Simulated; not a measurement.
# Co2, PBE: a self-consistent calculation at fixed positions

Program: an electronic-structure code (development build), plane waves with its own PAW datasets. The cell is a known structure type with other elements put in, then strained and with its atoms displaced. It was generated, and needn't be a real material.

## Input

Lengths are in Å, energies in eV and positions fractional. Keys for the starting density, mixing and convergence are left out.

```yaml
crystal:
  lattice:
    - [1.381602, 2.456035, 0.03322]
    - [-1.401079, 2.46728, -0.03628]
    - [0.112897, -0.00287, 4.573681]
  atoms:
    - { symbol: Co, position: [0.188, 0.413668, 0.25324] }
    - { symbol: Co, position: [0.651048, 0.721461, 0.789544] }
kpoints:
  mp_grid: { grid: [7, 7, 4], shift: [0.0, 0.0, 0.5] }
magnetization:
  spin_polarized: false
scf:
  occupations: { method: fermi_dirac }
  lower_state_search: "off"
hamiltonian:
  pseudopotentials: { kind: paw }
  xc: pbe
basis:
  ecutwfc: 420
```

## Result

- Free energy: -10250.0415 eV per cell, -5125.0208 eV per atom (its zero depends on the PAW datasets)
- Energy extrapolated to zero smearing: -10249.9004 eV per cell
- Valence electrons: 34
- k-points at the start of the run: 98
- Spin: not polarised

Electrons near each atom are the smooth valence density's integral over a sphere (radii in Å: Co 1.39). The spheres may overlap, only waves up to 11 Å⁻¹ are summed, and the values aren't ionic charges.

| Atom | Electrons |
|---|---|
| Co 1 | 16.17 |
| Co 2 | 16.17 |

Long-wave Fourier components of the smooth valence density, as its integral over the cell times exp(-iG·r), in electrons:

| h k l | d, Å | Re | Im |
|---|---|---|---|
| 0 0 1 | 4.569 | 3.34 | -0.45 |
| 1 1 0 | 2.462 | -16.7 | -1.36 |
| 0 1 0 | 2.429 | -11.4 | 5.17 |
| 1 0 0 | 2.413 | -2.21 | -1.22 |
| 0 0 2 | 2.285 | -19.9 | 5.47 |
| 0 1 -1 | 2.185 | 14.8 | -4.41 |
| 1 0 1 | 2.172 | -19.0 | -7.40 |
| 1 1 -1 | 2.168 | -14.7 | -3.23 |
| 1 1 1 | 2.166 | 11.5 | -0.61 |
| 0 1 1 | 2.107 | -14.9 | 9.32 |
| 1 0 -1 | 2.097 | 15.5 | 11.5 |
| 0 1 -2 | 1.702 | 12.0 | -1.89 |
| 1 0 2 | 1.695 | -1.75 | -0.42 |
| 1 1 -2 | 1.675 | 8.85 | 3.23 |

This state isn't known to be the ground state.
